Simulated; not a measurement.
# Cr2Pt4Be4, PBE: a self-consistent calculation at fixed positions

Program: an electronic-structure code (development build), plane waves with its own PAW datasets. The cell is a known structure type with other elements put in, at an estimated volume. It was generated, and needn't be a real material.

## Input

Lengths are in Å, energies in eV and positions fractional. Keys for the starting density, mixing and convergence are left out.

```yaml
crystal:
  lattice:
    - [0.0, 5.52526515, 0.0]
    - [3.19001784, 0.0, 0.0]
    - [0.0, 0.0, 5.49210398]
  atoms:
    - { symbol: Cr, position: [0.0, 0.0, 0.0] }
    - { symbol: Cr, position: [0.5, 0.5, 0.0] }
    - { symbol: Pt, position: [0.333335, 0.999995, 0.2759] }
    - { symbol: Pt, position: [0.833335, 0.499995, 0.2759] }
    - { symbol: Pt, position: [0.166665, 0.500005, 0.7241] }
    - { symbol: Pt, position: [0.666665, 5.0e-06, 0.7241] }
    - { symbol: Be, position: [0.333335, 0.999995, 0.622] }
    - { symbol: Be, position: [0.833335, 0.499995, 0.622] }
    - { symbol: Be, position: [0.166665, 0.500005, 0.378] }
    - { symbol: Be, position: [0.666665, 5.0e-06, 0.378] }
kpoints:
  mp_grid: { grid: [3, 6, 4], shift: [0.5, 0.5, 0.5] }
magnetization:
  spin_polarized: false
scf:
  occupations: { method: fermi_dirac }
hamiltonian:
  pseudopotentials: { kind: paw }
  xc: pbe
basis:
  ecutwfc: 420
```

## Result

- Free energy: -57202.4355 eV per cell, -5720.2436 eV per atom (its zero depends on the PAW datasets)
- Energy extrapolated to zero smearing: -57202.2177 eV per cell
- Valence electrons: 108
- k-points at the start of the run: 18
- Spin: not polarised

Electrons near each atom are the smooth valence density's integral over a sphere (radii in Å: Cr 1.40, Pt 1.40, Be 1.31). The spheres may overlap, only waves up to 11 Å⁻¹ are summed, and the values aren't ionic charges.

| Atom | Electrons |
|---|---|
| Cr 1 | 14.33 |
| Cr 2 | 14.33 |
| Pt 3 | 18.11 |
| Pt 4 | 18.11 |
| Pt 5 | 18.11 |
| Pt 6 | 18.11 |
| Be 7 | 5.51 |
| Be 8 | 5.51 |
| Be 9 | 5.51 |
| Be 10 | 5.51 |

Long-wave Fourier components of the smooth valence density, as its integral over the cell times exp(-iG·r), in electrons:

| h k l | d, Å | Re | Im |
|---|---|---|---|
| 0 0 1 | 5.492 | 10.3 | 0.00 |
| 1 1 0 | 2.763 | -3.43 | 0.00 |
| 1 -1 0 | 2.763 | -3.43 | 0.00 |
| 2 0 0 | 2.763 | -3.43 | 0.00 |
| 0 0 2 | 2.746 | -19.8 | 0.00 |
| 1 1 1 | 2.468 | -9.36 | 0.00 |
| 1 1 -1 | 2.468 | 48.7 | 0.00 |
| 1 -1 1 | 2.468 | -9.36 | 0.00 |
| 1 -1 -1 | 2.468 | 48.7 | 0.00 |
| 2 0 1 | 2.468 | 48.7 | 0.00 |
| 2 0 -1 | 2.468 | -9.38 | 0.00 |
| 1 1 2 | 1.948 | 30.8 | 0.00 |
| 1 1 -2 | 1.948 | 17.8 | 0.00 |
| 1 -1 2 | 1.948 | 30.8 | 0.00 |

This state isn't known to be the ground state.
